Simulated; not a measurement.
# Pt2Bi4, HSE06: a self-consistent calculation at fixed positions

Program: an electronic-structure code (development build), plane waves with its own PAW datasets. The cell is a known structure type with other elements put in, at an estimated volume. It was generated, and needn't be a real material.

## Input

Lengths are in Å, energies in eV and positions fractional. Keys for the starting density, mixing and convergence are left out.

```yaml
crystal:
  lattice:
    - [0.0, 0.0, 5.636357]
    - [3.650051, -3.650051, 2.818179]
    - [3.650051, 3.650051, -2.818179]
  atoms:
    - { symbol: Pt, position: [0.25, 0.0, 0.0] }
    - { symbol: Pt, position: [0.75, 0.0, 0.0] }
    - { symbol: Bi, position: [0.667, 0.5, 0.834] }
    - { symbol: Bi, position: [0.167, 0.166, 0.5] }
    - { symbol: Bi, position: [0.333, 0.5, 0.166] }
    - { symbol: Bi, position: [0.833, 0.834, 0.5] }
kpoints:
  mp_grid: { grid: [3, 2, 2], shift: [0, 0, 0] }
magnetization:
  spin_polarized: false
scf:
  occupations: { method: cold, width: 0.1826 }
hamiltonian:
  pseudopotentials: { kind: paw }
  xc: hse06
basis:
  ecutwfc: 420
```

## Result

The hybrid ran on the mesh above. Its free energy and density were then corrected to a 4×4×4 mesh, by adding the change that a PBE run showed between the two meshes.

- Free energy: -74652.4091 eV per cell, -12442.0682 eV per atom (its zero depends on the PAW datasets)
- Valence electrons: 96
- k-points at the start of the run: 6
- Spin: not polarised

Electrons near each atom are the smooth valence density's integral over a sphere (radii in Å: Pt 1.40, Bi 1.40). The spheres may overlap, only waves up to 11 Å⁻¹ are summed, and the values aren't ionic charges.

| Atom | Electrons |
|---|---|
| Pt 1 | 16.95 |
| Pt 2 | 16.95 |
| Bi 3 | 12.72 |
| Bi 4 | 12.72 |
| Bi 5 | 12.72 |
| Bi 6 | 12.72 |

Long-wave Fourier components of the smooth valence density, as its integral over the cell times exp(-iG·r), in electrons:

| h k l | d, Å | Re | Im |
|---|---|---|---|
| 0 0 1 | 5.162 | 18.6 | 0.00 |
| 0 1 0 | 5.162 | 18.6 | 0.00 |
| 0 1 -1 | 3.650 | 6.51 | 0.00 |
| 0 1 1 | 3.650 | 6.50 | 0.00 |
| 1 0 1 | 2.825 | -22.0 | 0.00 |
| 1 0 -2 | 2.825 | 22.0 | 0.00 |
| 1 2 0 | 2.825 | -22.0 | 0.00 |
| 1 -1 0 | 2.825 | 22.0 | 0.00 |
| 1 -1 -1 | 2.825 | -22.0 | 0.00 |
| 1 1 1 | 2.825 | 22.0 | 0.00 |
| 1 1 -2 | 2.825 | -22.0 | 0.00 |
| 1 2 -1 | 2.825 | 22.0 | 0.00 |
| 2 1 -1 | 2.818 | 8.81 | 0.00 |
| 0 0 2 | 2.581 | 25.2 | 0.00 |

This state isn't known to be the ground state.
